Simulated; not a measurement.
# Ir2P4, a composed functional: a self-consistent calculation at fixed positions

Program: an electronic-structure code (development build), plane waves with its own PAW datasets. The cell is a known structure type with other elements put in, at an estimated volume. It was generated, and needn't be a real material.

## Input

Lengths are in Å, energies in eV and positions fractional. Keys for the starting density, mixing and convergence are left out.

```yaml
crystal:
  lattice:
    - [5.279317, 0.0, 0.0]
    - [0.0, 5.953223, 0.0]
    - [0.0, 0.0, 2.848898]
  atoms:
    - { symbol: Ir, position: [0.0, 0.0, 0.0] }
    - { symbol: Ir, position: [0.5, 0.5, 0.5] }
    - { symbol: P, position: [0.18045, 0.35889, 0.0] }
    - { symbol: P, position: [0.81955, 0.64111, 0.0] }
    - { symbol: P, position: [0.68045, 0.14111, 0.5] }
    - { symbol: P, position: [0.31955, 0.85889, 0.5] }
kpoints:
  mp_grid: { grid: [4, 3, 6], shift: [0.5, 0.0, 0.5] }
magnetization:
  spin_polarized: false
scf:
  occupations: { method: fermi_dirac }
  lower_state_search: "off"
hamiltonian:
  pseudopotentials: { kind: paw }
  xc: { exchange: r2scan, correlation: pbe }
basis:
  ecutwfc: 500
```

## Result

- Free energy: -26932.7253 eV per cell, -4488.7875 eV per atom (its zero depends on the PAW datasets)
- Energy extrapolated to zero smearing: -26932.6763 eV per cell
- Valence electrons: 54
- k-points at the start of the run: 12
- Spin: not polarised

Electrons near each atom are the smooth valence density's integral over a sphere (radii in Å: Ir 1.40, P 1.39). The spheres may overlap, only waves up to 11 Å⁻¹ are summed, and the values aren't ionic charges.

| Atom | Electrons |
|---|---|
| Ir 1 | 16.57 |
| Ir 2 | 16.57 |
| P 3 | 4.92 |
| P 4 | 4.92 |
| P 5 | 4.92 |
| P 6 | 4.92 |

Long-wave Fourier components of the smooth valence density, as the integral over the cell of the density times exp(-iG·r), in electrons:

| h k l | d, Å | Re | Im |
|---|---|---|---|
| 1 1 0 | 3.950 | 21.8 | 0.00 |
| 1 -1 0 | 3.950 | 21.8 | 0.00 |
| 0 2 0 | 2.977 | 18.5 | 0.00 |
| 2 0 0 | 2.640 | 14.1 | 0.00 |
| 1 2 0 | 2.593 | 4.09 | 0.00 |
| 1 -2 0 | 2.593 | -4.09 | 0.00 |
| 0 1 1 | 2.570 | 13.9 | 0.00 |
| 0 1 -1 | 2.570 | 13.9 | 0.00 |
| 1 0 1 | 2.507 | 18.1 | 0.00 |
| 1 0 -1 | 2.507 | 18.1 | 0.00 |
| 2 1 0 | 2.413 | -2.21 | 0.00 |
| 2 -1 0 | 2.413 | 2.21 | 0.00 |
| 1 1 1 | 2.311 | -2.13 | 0.00 |
| 1 1 -1 | 2.311 | -2.13 | 0.00 |

This state isn't known to be the ground state.
